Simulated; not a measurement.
# In2O6B2, PBE: a self-consistent calculation at fixed positions

Program: an electronic-structure code (development build), plane waves with its own PAW datasets. The cell is strained, with displaced atoms. It was generated, and needn't be a real material.

## Input

Lengths are in Å, energies in eV and positions fractional. Keys for the starting density, mixing and convergence are left out.

```yaml
crystal:
  lattice:
    - [2.368403, 4.102699, 0.004876]
    - [-2.369388, 4.103268, 0.005953]
    - [-2.370209, 1.374615, 5.067176]
  atoms:
    - { symbol: In, position: [0.003256, 0.968141, 0.982684] }
    - { symbol: In, position: [0.51075, 0.012667, 0.498091] }
    - { symbol: O, position: [0.970598, 0.819957, 0.726041] }
    - { symbol: O, position: [0.260219, 0.185855, 0.763795] }
    - { symbol: O, position: [0.515419, 0.516161, 0.772507] }
    - { symbol: O, position: [0.068427, 0.208375, 0.254939] }
    - { symbol: O, position: [0.75964, 0.802844, 0.243254] }
    - { symbol: O, position: [0.489538, 0.515595, 0.236056] }
    - { symbol: B, position: [0.237422, 0.502074, 0.750603] }
    - { symbol: B, position: [0.812882, 0.481122, 0.25594] }
kpoints:
  mp_grid: { grid: [5, 5, 4], shift: [0.0, 0.0, 0.0] }
magnetization:
  spin_polarized: false
scf:
  occupations: { method: fermi_dirac }
  lower_state_search: "off"
hamiltonian:
  pseudopotentials: { kind: paw }
  xc: pbe
basis:
  ecutwfc: 420
```

## Result

- Free energy: -14915.3456 eV per cell, -1491.5346 eV per atom (its zero depends on the PAW datasets)
- Energy extrapolated to zero smearing: -14915.3456 eV per cell
- Valence electrons: 68
- k-points at the start of the run: 51
- Spin: not polarised

Electrons near each atom are the smooth valence density's integral over a sphere (radii in Å: In 1.40, O 0.95, B 1.15). The spheres may overlap, only waves up to 11 Å⁻¹ are summed, and the values aren't ionic charges.

| Atom | Electrons |
|---|---|
| In 1 | 11.95 |
| In 2 | 11.77 |
| O 3 | 6.03 |
| O 4 | 5.90 |
| O 5 | 5.90 |
| O 6 | 6.02 |
| O 7 | 5.94 |
| O 8 | 5.85 |
| B 9 | 5.40 |
| B 10 | 5.62 |

Long-wave Fourier components of the smooth valence density, as the integral over the cell of the density times exp(-iG·r), in electrons:

| h k l | d, Å | Re | Im |
|---|---|---|---|
| 0 0 1 | 5.065 | 0.85 | 0.82 |
| 0 1 1 | 3.963 | -1.86 | 3.96 |
| 1 0 0 | 3.962 | 0.15 | -0.74 |
| 1 1 0 | 3.958 | 0.48 | 1.98 |
| 1 1 1 | 3.614 | 8.91 | 2.73 |
| 1 0 -1 | 3.608 | 6.01 | -1.35 |
| 0 1 0 | 3.608 | 11.0 | 1.67 |
| 0 1 2 | 2.790 | 20.4 | 1.19 |
| 1 0 1 | 2.789 | 19.6 | -0.57 |
| 1 1 -1 | 2.784 | 20.9 | -3.10 |
| 0 0 2 | 2.532 | -12.6 | 1.45 |
| 1 1 2 | 2.445 | 1.20 | 3.75 |
| 1 0 -2 | 2.441 | -1.34 | 1.27 |
| 0 1 -1 | 2.440 | -0.77 | -0.24 |

This state isn't known to be the ground state.
